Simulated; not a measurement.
# P2Pr2, PBE: a self-consistent calculation at fixed positions

Program: an electronic-structure code (development build), plane waves with its own PAW datasets. The cell is strained, with displaced atoms. It was generated, and needn't be a real material.

## Input

Lengths are in Å, energies in eV and positions fractional. Keys for the starting density, mixing and convergence are left out.

```yaml
crystal:
  lattice:
    - [-2.998723, 6.075956, 3.071153]
    - [3.052148, 0.052686, 3.019207]
    - [3.06612, 3.05232, 0.038713]
  atoms:
    - { symbol: P, position: [0.000744, 0.978004, 0.028781] }
    - { symbol: P, position: [0.472732, 0.532553, 0.025052] }
    - { symbol: Pr, position: [0.248287, 0.724726, 0.458149] }
    - { symbol: Pr, position: [0.741319, 0.258182, 0.499751] }
kpoints:
  mp_grid: { grid: [3, 5, 5], shift: [0.5, 0.5, 0.5] }
magnetization:
  spin_polarized: false
scf:
  occupations: { method: fermi_dirac }
  lower_state_search: "off"
hamiltonian:
  pseudopotentials: { kind: paw }
  xc: pbe
basis:
  ecutwfc: 420
```

## Result

- Free energy: -15384.8227 eV per cell, -3846.2057 eV per atom (its zero depends on the PAW datasets)
- Energy extrapolated to zero smearing: -15384.3409 eV per cell
- Valence electrons: 36
- k-points at the start of the run: 38
- Spin: not polarised

Electrons near each atom are the smooth valence density's integral over a sphere (radii in Å: P 1.39, Pr 1.40). The spheres may overlap, only waves up to 11 Å⁻¹ are summed, and the values aren't ionic charges.

| Atom | Electrons |
|---|---|
| P 1 | 4.45 |
| P 2 | 4.52 |
| Pr 3 | 10.41 |
| Pr 4 | 10.30 |

Long-wave Fourier components of the smooth valence density, as its integral over the cell times exp(-iG·r), in electrons:

| h k l | d, Å | Re | Im |
|---|---|---|---|
| 1 0 0 | 7.006 | -0.40 | -0.79 |
| 0 1 1 | 3.693 | 3.50 | 1.49 |
| 1 0 1 | 3.646 | -1.59 | -0.77 |
| 0 1 0 | 3.617 | -1.46 | 0.86 |
| 1 1 1 | 3.544 | -8.10 | -3.56 |
| 2 0 0 | 3.503 | -8.71 | -0.06 |
| 0 0 1 | 3.484 | -8.42 | -2.64 |
| 1 -1 0 | 3.463 | -8.62 | 0.85 |
| 1 -1 -1 | 3.046 | 14.3 | -0.58 |
| 2 0 1 | 3.031 | 14.7 | 2.17 |
| 1 1 0 | 3.012 | 14.8 | 1.14 |
| 2 1 1 | 2.810 | -1.93 | -0.52 |
| 1 0 -1 | 2.771 | 1.58 | -0.39 |
| 2 -1 0 | 2.762 | 1.69 | -1.01 |

This state isn't known to be the ground state.
